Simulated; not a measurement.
# Al2RbSe4, a composed functional: a self-consistent calculation at fixed positions

Program: an electronic-structure code (development build), plane waves with its own PAW datasets. The cell is a known structure type with other elements put in, at an estimated volume. It was generated, and needn't be a real material.

## Input

Lengths are in Å, energies in eV and positions fractional. Keys for the starting density, mixing and convergence are left out.

```yaml
crystal:
  lattice:
    - [0.0, 6.011945, 0.0]
    - [6.011945, 0.0, 0.0]
    - [3.005973, 3.005973, -5.655947]
  atoms:
    - { symbol: Al, position: [0.75, 0.25, 0.5] }
    - { symbol: Rb, position: [0.0, 0.0, 0.0] }
    - { symbol: Se, position: [0.403, 0.413, 0.724] }
    - { symbol: Se, position: [0.587, 0.127, 0.276] }
    - { symbol: Se, position: [0.873, 0.863, 0.724] }
    - { symbol: Se, position: [0.137, 0.597, 0.276] }
    - { symbol: Al, position: [0.5, 0.5, 0.0] }
kpoints:
  mp_grid: { grid: [2, 2, 2], shift: [0, 0, 0] }
magnetization:
  spin_polarized: false
scf:
  occupations: { method: fermi_dirac }
hamiltonian:
  pseudopotentials: { kind: paw }
  xc: { exchange: pbe, correlation: pbe, exx: { coeff: 0.357 } }
basis:
  ecutwfc: 420
```

## Result

The hybrid ran on the mesh above. Its free energy and density were then corrected to a 4×4×3 mesh, by adding the change that a PBE run showed between the two meshes.

- Free energy: -26234.7181 eV per cell, -3747.8169 eV per atom (its zero depends on the PAW datasets)
- Valence electrons: 79
- k-points at the start of the run: 4
- Spin: not polarised

Electrons near each atom are the smooth valence density's integral over a sphere (radii in Å: Al 1.40, Rb 1.40, Se 1.40). The spheres may overlap, only waves up to 11 Å⁻¹ are summed, and the values aren't ionic charges.

| Atom | Electrons |
|---|---|
| Al 1 | 1.97 |
| Rb 2 | 7.64 |
| Se 3 | 15.03 |
| Se 4 | 15.03 |
| Se 5 | 15.03 |
| Se 6 | 15.03 |
| Al 7 | 1.97 |

Long-wave Fourier components of the smooth valence density, as its integral over the cell times exp(-iG·r), in electrons:

| h k l | d, Å | Re | Im |
|---|---|---|---|
| 0 0 1 | 5.656 | -2.35 | 0.00 |
| 0 1 1 | 5.309 | 0.55 | 0.26 |
| 1 0 1 | 5.309 | 0.55 | -0.26 |
| 0 1 0 | 5.309 | 0.55 | -0.26 |
| 1 0 0 | 5.309 | 0.55 | 0.26 |
| 1 1 1 | 4.251 | 6.65 | 0.00 |
| 1 -1 0 | 4.251 | 6.65 | 0.00 |
| 1 -1 1 | 3.398 | 6.03 | 45.7 |
| 1 -1 -1 | 3.398 | 6.03 | -45.7 |
| 1 1 2 | 3.398 | 6.03 | -45.7 |
| 1 1 0 | 3.398 | 6.03 | 45.7 |
| 0 1 2 | 3.194 | 8.91 | -1.14 |
| 0 1 -1 | 3.194 | 8.91 | 1.14 |
| 1 0 2 | 3.194 | 8.91 | 1.14 |

This state isn't known to be the ground state.
